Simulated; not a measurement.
# P4Zn, PBE: a self-consistent calculation at fixed positions

Program: an electronic-structure code (development build), plane waves with its own PAW datasets. The system is an isolated atom, molecule or cluster in a periodic box.

## Input

Lengths are in Å, energies in eV and positions fractional. Keys for the starting density, mixing and convergence are left out.

```yaml
crystal:
  lattice:
    - [12.230293, 0.0, 0.0]
    - [0.0, 11.755198, 0.0]
    - [0.0, 0.0, 12.578513]
  atoms:
    - { symbol: P, position: [0.599343171, 0.620385708, 0.339162282], spin: 0.2 }
    - { symbol: P, position: [0.58818786, 0.639801935, 0.660837718], spin: 0.2 }
    - { symbol: Zn, position: [0.547168339, 0.531388715, 0.504310862], spin: 0.2 }
    - { symbol: P, position: [0.646886513, 0.360198065, 0.536876791], spin: 0.2 }
    - { symbol: P, position: [0.353113487, 0.505016799, 0.475688703], spin: 0.2 }
kpoints:
  mp_grid: { grid: [1, 1, 1], shift: [0.0, 0.0, 0.0] }
magnetization:
  spin_polarized: true
scf:
  occupations: { method: fermi_dirac }
hamiltonian:
  pseudopotentials: { kind: paw }
  xc: pbe
basis:
  ecutwfc: 420
total_charge: 1
```

## Result

- Free energy: -6325.0309 eV per cell, -1265.0062 eV per atom (its zero depends on the PAW datasets)
- Energy extrapolated to zero smearing: -6324.9456 eV per cell
- Valence electrons: 31
- k-points at the start of the run: 1
- Spin: collinear
- Total spin moment of the cell: about 0.0 μB

Electrons near each atom are the smooth valence density's integral over a sphere (radii in Å: P 1.39, Zn 1.40). The spheres may overlap, only waves up to 11 Å⁻¹ are summed, and the values aren't ionic charges. The spin moments are the program's own, from other spheres that don't overlap.

| Atom | Electrons | Spin moment, μB |
|---|---|---|
| P 1 | 3.77 | -1.00 |
| P 2 | 3.78 | -0.98 |
| Zn 3 | 11.39 | 0.00 |
| P 4 | 3.78 | 0.97 |
| P 5 | 3.77 | 1.02 |

Long-wave Fourier components of the smooth valence density, as its integral over the cell times exp(-iG·r), in electrons:

| h k l | d, Å | Re | Im |
|---|---|---|---|
| 0 0 1 | 12.579 | -25.2 | 0.66 |
| 1 0 0 | 12.230 | -24.0 | 8.36 |
| 0 1 0 | 11.755 | -24.8 | 5.47 |
| 1 0 1 | 8.769 | 18.5 | -6.40 |
| 1 0 -1 | 8.769 | 20.8 | -5.16 |
| 0 1 1 | 8.588 | 21.4 | -2.48 |
| 0 1 -1 | 8.588 | 20.5 | -2.53 |
| 1 1 0 | 8.475 | 18.2 | -10.6 |
| 1 -1 0 | 8.475 | 20.9 | 0.04 |
| 1 1 1 | 7.029 | -16.1 | 7.20 |
| 1 1 -1 | 7.029 | -17.4 | 5.98 |
| 1 -1 1 | 7.029 | -15.7 | 0.36 |
| 1 -1 -1 | 7.029 | -17.3 | 1.12 |
| 0 0 2 | 6.289 | 14.6 | -1.13 |

This state isn't known to be the ground state.
